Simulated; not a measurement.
# Eu2Bi4Mg4, PBE: a self-consistent calculation at fixed positions

Program: an electronic-structure code (development build), plane waves with its own PAW datasets. The cell is a slab in vacuum. It was generated, and needn't be a real material.

## Input

Lengths are in Å, energies in eV and positions fractional. Keys for the starting density, mixing and convergence are left out.

```yaml
crystal:
  lattice:
    - [7.698684, 0.0, 0.0]
    - [0.003485, -4.679894, 0.0]
    - [0.0, 0.0, 20.881273]
  atoms:
    - { symbol: Eu, position: [0.990392, 0.619782, 0.153706] }
    - { symbol: Eu, position: [0.979635, 0.121037, 0.367622] }
    - { symbol: Bi, position: [0.231961, 0.092931, 0.081638] }
    - { symbol: Bi, position: [0.235569, 0.596341, 0.286425] }
    - { symbol: Bi, position: [0.735792, 0.579764, 0.033141] }
    - { symbol: Bi, position: [0.777924, 0.117795, 0.228975] }
    - { symbol: Mg, position: [0.611445, 0.08033, 0.106191] }
    - { symbol: Mg, position: [0.601733, 0.568767, 0.29261] }
    - { symbol: Mg, position: [0.390152, 0.589979, 0.034631] }
    - { symbol: Mg, position: [0.352077, 0.08286, 0.224105] }
kpoints:
  mp_grid: { grid: [3, 4, 1], shift: [0.0, 0.0, 0.0] }
magnetization:
  spin_polarized: false
scf:
  occupations: { method: fermi_dirac }
  lower_state_search: "off"
hamiltonian:
  pseudopotentials: { kind: paw }
  xc: pbe
basis:
  ecutwfc: 420
```

## Result

- Free energy: -74802.4389 eV per cell, -7480.2439 eV per atom (its zero depends on the PAW datasets)
- Energy extrapolated to zero smearing: -74801.4780 eV per cell
- Valence electrons: 134
- k-points at the start of the run: 7
- Spin: not polarised

Electrons near each atom are the smooth valence density's integral over a sphere (radii in Å: Eu 1.40, Bi 1.40, Mg 1.40). The spheres may overlap, only waves up to 11 Å⁻¹ are summed, and the values aren't ionic charges.

| Atom | Electrons |
|---|---|
| Eu 1 | 14.72 |
| Eu 2 | 14.69 |
| Bi 3 | 13.01 |
| Bi 4 | 13.03 |
| Bi 5 | 12.96 |
| Bi 6 | 13.02 |
| Mg 7 | 8.92 |
| Mg 8 | 8.82 |
| Mg 9 | 8.95 |
| Mg 10 | 8.87 |

Long-wave Fourier components of the smooth valence density, as its integral over the cell times exp(-iG·r), in electrons:

| h k l | d, Å | Re | Im |
|---|---|---|---|
| 0 0 1 | 20.881 | 40.7 | -93.0 |
| 0 0 2 | 10.441 | -19.7 | -25.8 |
| 1 0 0 | 7.699 | 6.85 | 1.09 |
| 1 0 1 | 7.223 | -13.6 | -6.98 |
| 1 0 -1 | 7.223 | -11.4 | 10.7 |
| 0 0 3 | 6.960 | 17.6 | -10.5 |
| 1 0 2 | 6.196 | -6.25 | 9.87 |
| 1 0 -2 | 6.196 | -6.94 | -5.09 |
| 0 0 4 | 5.220 | 5.26 | -29.5 |
| 1 0 3 | 5.163 | -9.30 | -10.3 |
| 1 0 -3 | 5.163 | -7.12 | 6.51 |
| 0 1 0 | 4.680 | -1.71 | -2.16 |
| 0 1 1 | 4.567 | -12.2 | 4.12 |
| 0 1 -1 | 4.567 | -2.91 | 11.4 |

This state isn't known to be the ground state.
